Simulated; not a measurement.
# Te2Cu3O6Br2, PBE: a self-consistent calculation at fixed positions

Program: an electronic-structure code (development build), plane waves with its own PAW datasets. The cell is disordered. It was generated, and needn't be a real material.

## Input

Lengths are in Å, energies in eV and positions fractional. Keys for the starting density, mixing and convergence are left out.

```yaml
crystal:
  lattice:
    - [6.829269, -0.297917, -1.136232]
    - [-0.508481, 5.992217, 1.221568]
    - [-0.206916, 0.328174, 6.409468]
  atoms:
    - { symbol: Te, position: [0.239138, 0.366985, 0.387356] }
    - { symbol: Te, position: [0.920208, 0.236696, 0.694119] }
    - { symbol: Cu, position: [0.517204, 0.261795, 0.837516] }
    - { symbol: Cu, position: [0.626401, 0.77199, 0.905372] }
    - { symbol: O, position: [0.552748, 0.991541, 0.219185] }
    - { symbol: O, position: [0.298847, 0.597873, 0.700076] }
    - { symbol: O, position: [0.177724, 0.40921, 0.975224] }
    - { symbol: O, position: [0.035037, 0.703885, 0.369226] }
    - { symbol: Cu, position: [0.664817, 0.603166, 0.405878] }
    - { symbol: O, position: [0.766926, 0.266992, 0.272093] }
    - { symbol: O, position: [0.570404, 0.064965, 0.527527] }
    - { symbol: Br, position: [0.191344, 0.98293, 0.079047] }
    - { symbol: Br, position: [0.99616, 0.752066, 0.735816] }
kpoints:
  mp_grid: { grid: [3, 3, 3], shift: [0.5, 0.5, 0.5] }
magnetization:
  spin_polarized: false
scf:
  occupations: { method: fermi_dirac }
  lower_state_search: "off"
hamiltonian:
  pseudopotentials: { kind: paw }
  xc: pbe
basis:
  ecutwfc: 420
```

## Result

- Free energy: -42779.3270 eV per cell, -3290.7175 eV per atom (its zero depends on the PAW datasets)
- Energy extrapolated to zero smearing: -42779.1417 eV per cell
- Valence electrons: 139
- k-points at the start of the run: 14
- Spin: not polarised

Electrons near each atom are the smooth valence density's integral over a sphere (radii in Å: Te 1.40, Cu 1.40, O 0.95, Br 1.40). The spheres may overlap, only waves up to 11 Å⁻¹ are summed, and the values aren't ionic charges.

| Atom | Electrons |
|---|---|
| Te 1 | 13.65 |
| Te 2 | 13.67 |
| Cu 3 | 17.85 |
| Cu 4 | 17.81 |
| O 5 | 5.21 |
| O 6 | 5.26 |
| O 7 | 5.30 |
| O 8 | 5.27 |
| Cu 9 | 17.85 |
| O 10 | 5.21 |
| O 11 | 5.24 |
| Br 12 | 5.81 |
| Br 13 | 5.86 |

Long-wave Fourier components of the smooth valence density, as its integral over the cell times exp(-iG·r), in electrons:

| h k l | d, Å | Re | Im |
|---|---|---|---|
| 1 0 0 | 6.750 | -21.7 | 15.6 |
| 0 0 1 | 6.129 | -6.75 | 13.8 |
| 0 1 0 | 5.902 | -15.9 | -8.72 |
| 1 0 -1 | 4.965 | -6.78 | 1.08 |
| 0 1 1 | 4.837 | 25.1 | 7.88 |
| 1 -1 0 | 4.713 | 11.0 | 8.78 |
| 1 -1 -1 | 4.426 | 5.44 | 4.78 |
| 1 1 0 | 4.215 | -16.6 | 3.15 |
| 1 0 1 | 4.204 | -15.3 | -6.96 |
| 0 1 -1 | 3.837 | 6.89 | -1.50 |
| 1 1 1 | 3.573 | -14.2 | 12.1 |
| 1 1 -1 | 3.381 | 3.65 | -5.18 |
| 2 0 0 | 3.375 | 3.26 | -35.0 |
| 1 -1 1 | 3.293 | -5.91 | -1.45 |

This state isn't known to be the ground state.
